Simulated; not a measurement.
# RbS2Nd, PBE: a self-consistent calculation at fixed positions

Program: an electronic-structure code (development build), plane waves with its own PAW datasets. The cell is a crystal's, with a point defect. It was generated, and needn't be a real material.

## Input

Lengths are in Å, energies in eV and positions fractional. Keys for the starting density, mixing and convergence are left out.

```yaml
crystal:
  lattice:
    - [1.955935, 3.627111, 0.086796]
    - [-2.124432, 3.724392, 0.173595]
    - [-2.226204, 1.547438, 8.03844]
  atoms:
    - { symbol: Rb, position: [0.498733, 0.069057, 0.511392] }
    - { symbol: S, position: [0.188085, 0.630859, 0.684253] }
    - { symbol: S, position: [0.817691, 0.441198, 0.320277] }
    - { symbol: Nd, position: [0.019327, 0.953508, 0.039338] }
kpoints:
  mp_grid: { grid: [5, 5, 3], shift: [0.5, 0.5, 0.5] }
magnetization:
  spin_polarized: false
scf:
  occupations: { method: fermi_dirac }
  lower_state_search: "off"
hamiltonian:
  pseudopotentials: { kind: paw }
  xc: pbe
basis:
  ecutwfc: 420
```

## Result

- Free energy: -12401.9122 eV per cell, -3100.4781 eV per atom (its zero depends on the PAW datasets)
- Energy extrapolated to zero smearing: -12401.5442 eV per cell
- Valence electrons: 35
- k-points at the start of the run: 38
- Spin: not polarised

Electrons near each atom are the smooth valence density's integral over a sphere (radii in Å: Rb 1.40, S 1.32, Nd 1.40). The spheres may overlap, only waves up to 11 Å⁻¹ are summed, and the values aren't ionic charges.

| Atom | Electrons |
|---|---|
| Rb 1 | 7.72 |
| S 2 | 5.17 |
| S 3 | 5.23 |
| Nd 4 | 11.33 |

Long-wave Fourier components of the smooth valence density, as its integral over the cell times exp(-iG·r), in electrons:

| h k l | d, Å | Re | Im |
|---|---|---|---|
| 0 0 1 | 7.932 | -0.67 | -2.30 |
| 0 0 2 | 3.966 | 7.79 | -4.75 |
| 0 1 1 | 3.627 | 2.31 | 3.18 |
| 1 1 0 | 3.587 | 4.32 | 3.14 |
| 1 1 1 | 3.573 | 5.88 | -1.30 |
| 1 0 0 | 3.459 | 5.26 | -1.01 |
| 0 1 0 | 3.409 | 6.40 | 1.35 |
| 1 0 -1 | 3.355 | 5.84 | 1.34 |
| 0 1 2 | 3.198 | 16.3 | -5.33 |
| 1 1 -1 | 3.030 | 14.4 | 0.19 |
| 1 0 1 | 3.013 | 14.0 | -2.74 |
| 1 1 2 | 3.005 | 5.78 | -0.65 |
| 1 0 -2 | 2.818 | 3.78 | 1.65 |
| 0 1 -1 | 2.796 | 5.34 | 3.62 |

This state isn't known to be the ground state.
